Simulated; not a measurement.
# Cr2F12K4Na2, r2SCAN: a self-consistent calculation at fixed positions

Program: an electronic-structure code (development build), plane waves with its own PAW datasets. The cell is strained, with displaced atoms. It was generated, and needn't be a real material.

## Input

Lengths are in Å, energies in eV and positions fractional. Keys for the starting density, mixing and convergence are left out.

```yaml
crystal:
  lattice:
    - [-4.238023, -0.207309, 4.240025]
    - [4.097145, 0.072944, 4.099148]
    - [0.280253, 8.434679, -0.134365]
  atoms:
    - { symbol: Cr, position: [0.99511, 0.018829, 0.992172], spin: 3.0 }
    - { symbol: Cr, position: [0.528617, 0.461128, 0.484855], spin: -3.0 }
    - { symbol: F, position: [0.274764, 0.698823, 0.515494], spin: 0.0 }
    - { symbol: F, position: [0.761657, 0.218234, 0.002283], spin: 0.0 }
    - { symbol: F, position: [0.99696, 0.977111, 0.249069], spin: 0.0 }
    - { symbol: F, position: [0.495143, 0.489435, 0.737829], spin: 0.0 }
    - { symbol: F, position: [0.178916, 0.748087, 0.016641], spin: 0.0 }
    - { symbol: F, position: [0.745164, 0.289418, 0.494506], spin: 0.0 }
    - { symbol: F, position: [0.997654, 0.02206, 0.797388], spin: 0.0 }
    - { symbol: F, position: [0.524047, 0.433412, 0.271621], spin: 0.0 }
    - { symbol: F, position: [0.204732, 0.254377, 0.995991], spin: 0.0 }
    - { symbol: F, position: [0.727022, 0.744674, 0.483696], spin: 0.0 }
    - { symbol: F, position: [0.262125, 0.265741, 0.49817], spin: 0.0 }
    - { symbol: F, position: [0.787323, 0.778528, 0.992437], spin: 0.0 }
    - { symbol: K, position: [0.984727, 0.487597, 0.263984], spin: 0.0 }
    - { symbol: K, position: [0.429124, 0.992117, 0.744377], spin: 0.0 }
    - { symbol: K, position: [0.009374, 0.494668, 0.777848], spin: 0.0 }
    - { symbol: K, position: [0.488505, 0.99065, 0.217298], spin: 0.0 }
    - { symbol: Na, position: [0.977304, 0.979311, 0.499004], spin: 0.0 }
    - { symbol: Na, position: [0.507192, 0.485085, 0.999562], spin: 0.0 }
kpoints:
  mp_grid: { grid: [3, 3, 2], shift: [0.5, 0.0, 0.5] }
magnetization:
  spin_polarized: true
scf:
  occupations: { method: fermi_dirac }
hamiltonian:
  pseudopotentials: { kind: paw }
  xc: r2scan
basis:
  ecutwfc: 500
```

## Result

- Free energy: -25654.3653 eV per cell, -1282.7183 eV per atom (its zero depends on the PAW datasets)
- Energy extrapolated to zero smearing: -25654.3653 eV per cell
- Valence electrons: 166
- k-points at the start of the run: 9
- Spin: collinear
- Total spin moment of the cell: about 0.0 μB

Electrons near each atom are the smooth valence density's integral over a sphere (radii in Å: Cr 1.40, F 0.96, K 1.40, Na 1.40). The spheres may overlap, only waves up to 11 Å⁻¹ are summed, and the values aren't ionic charges. The spin moments are the program's own, from other spheres that don't overlap.

| Atom | Electrons | Spin moment, μB |
|---|---|---|
| Cr 1 | 15.30 | 2.08 |
| Cr 2 | 14.74 | -2.08 |
| F 3 | 6.73 | -0.01 |
| F 4 | 6.79 | 0.03 |
| F 5 | 6.73 | 0.00 |
| F 6 | 6.72 | 0.00 |
| F 7 | 6.76 | 0.02 |
| F 8 | 6.89 | -0.07 |
| F 9 | 6.89 | 0.06 |
| F 10 | 6.79 | -0.03 |
| F 11 | 6.79 | 0.03 |
| F 12 | 6.74 | -0.01 |
| F 13 | 6.74 | -0.01 |
| F 14 | 6.77 | 0.01 |
| K 15 | 7.82 | 0.00 |
| K 16 | 7.82 | 0.00 |
| K 17 | 7.84 | 0.00 |
| K 18 | 7.82 | 0.00 |
| Na 19 | 8.56 | 0.00 |
| Na 20 | 8.44 | 0.00 |

Long-wave Fourier components of the smooth valence density, as its integral over the cell times exp(-iG·r), in electrons:

| h k l | d, Å | Re | Im |
|---|---|---|---|
| 0 0 1 | 8.418 | 2.70 | -1.53 |
| 1 0 0 | 5.984 | 5.08 | 2.27 |
| 0 1 0 | 5.794 | -1.72 | -7.11 |
| 1 0 -1 | 5.045 | 13.7 | -3.08 |
| 0 1 1 | 4.829 | 16.9 | 0.54 |
| 1 0 1 | 4.725 | 24.7 | -0.57 |
| 0 1 -1 | 4.718 | 17.9 | -0.65 |
| 0 0 2 | 4.209 | 38.0 | 7.88 |
| 1 1 0 | 4.166 | 36.4 | 4.04 |
| 1 -1 0 | 4.159 | 35.9 | -6.65 |
| 1 -1 -1 | 3.830 | 3.65 | 3.50 |
| 1 1 -1 | 3.780 | -4.37 | 1.13 |
| 1 1 1 | 3.690 | 3.08 | 1.08 |
| 1 -1 1 | 3.635 | -4.59 | 4.95 |

This state isn't known to be the ground state.
